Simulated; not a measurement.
# HgLi2Cu2S5, HSE06: a self-consistent calculation at fixed positions

Program: an electronic-structure code (development build), plane waves with its own PAW datasets. The cell is a known structure type with other elements put in, at an estimated volume. It was generated, and needn't be a real material.

## Input

Lengths are in Å, energies in eV and positions fractional. Keys for the starting density, mixing and convergence are left out.

```yaml
crystal:
  lattice:
    - [0.0, 3.814047, 0.0]
    - [6.283508, -1.907024, 0.0]
    - [-2.498215, 1.907024, -7.798618]
  atoms:
    - { symbol: Hg, position: [0.0, 0.0, 0.0] }
    - { symbol: Li, position: [0.17549, 0.65858, 0.3076] }
    - { symbol: Li, position: [0.82451, 0.34142, 0.6924] }
    - { symbol: Cu, position: [0.55513, 0.81054, 0.70028] }
    - { symbol: Cu, position: [0.44487, 0.18946, 0.29972] }
    - { symbol: S, position: [0.14893, 0.9839, 0.68604] }
    - { symbol: S, position: [0.85107, 0.0161, 0.31396] }
    - { symbol: S, position: [0.38445, 0.70392, 0.93502] }
    - { symbol: S, position: [0.61555, 0.29608, 0.06498] }
    - { symbol: S, position: [0.5, 0.5, 0.5] }
kpoints:
  mp_grid: { grid: [3, 2, 2], shift: [0, 0, 0] }
magnetization:
  spin_polarized: false
scf:
  occupations: { method: fermi_dirac }
hamiltonian:
  pseudopotentials: { kind: paw }
  xc: hse06
basis:
  ecutwfc: 420
```

## Result

The hybrid ran on the mesh above. Its free energy and density were then corrected to a 5×3×3 mesh, by adding the change that a PBE run showed between the two meshes.

- Free energy: -31987.8204 eV per cell, -3198.7820 eV per atom (its zero depends on the PAW datasets)
- Valence electrons: 94
- k-points at the start of the run: 8
- Spin: not polarised

Electrons near each atom are the smooth valence density's integral over a sphere (radii in Å: Hg 1.40, Li 1.40, Cu 1.40, S 1.32). The spheres may overlap, only waves up to 11 Å⁻¹ are summed, and the values aren't ionic charges.

| Atom | Electrons |
|---|---|
| Hg 1 | 18.69 |
| Li 2 | 2.29 |
| Li 3 | 2.29 |
| Cu 4 | 19.13 |
| Cu 5 | 19.13 |
| S 6 | 5.38 |
| S 7 | 5.38 |
| S 8 | 5.27 |
| S 9 | 5.27 |
| S 10 | 5.43 |

Long-wave Fourier components of the smooth valence density, as its integral over the cell times exp(-iG·r), in electrons:

| h k l | d, Å | Re | Im |
|---|---|---|---|
| 0 0 1 | 7.799 | 5.69 | 0.00 |
| 0 1 0 | 5.984 | 29.8 | 0.00 |
| 0 1 -1 | 5.653 | 44.2 | 0.00 |
| 0 1 1 | 4.172 | -18.0 | 0.00 |
| 0 0 2 | 3.899 | -10.5 | 0.00 |
| 0 1 -2 | 3.848 | -13.9 | 0.00 |
| 1 0 0 | 3.614 | -17.9 | 0.00 |
| 1 -1 1 | 3.614 | -17.9 | 0.00 |
| 1 -1 0 | 3.469 | 12.9 | 0.00 |
| 1 0 1 | 3.469 | 12.9 | 0.00 |
| 0 2 -1 | 3.131 | 33.2 | 0.00 |
| 1 0 -1 | 3.117 | 25.3 | 0.00 |
| 1 -1 2 | 3.117 | 25.3 | 0.00 |
| 0 2 0 | 2.992 | -6.82 | 0.00 |

This state isn't known to be the ground state.
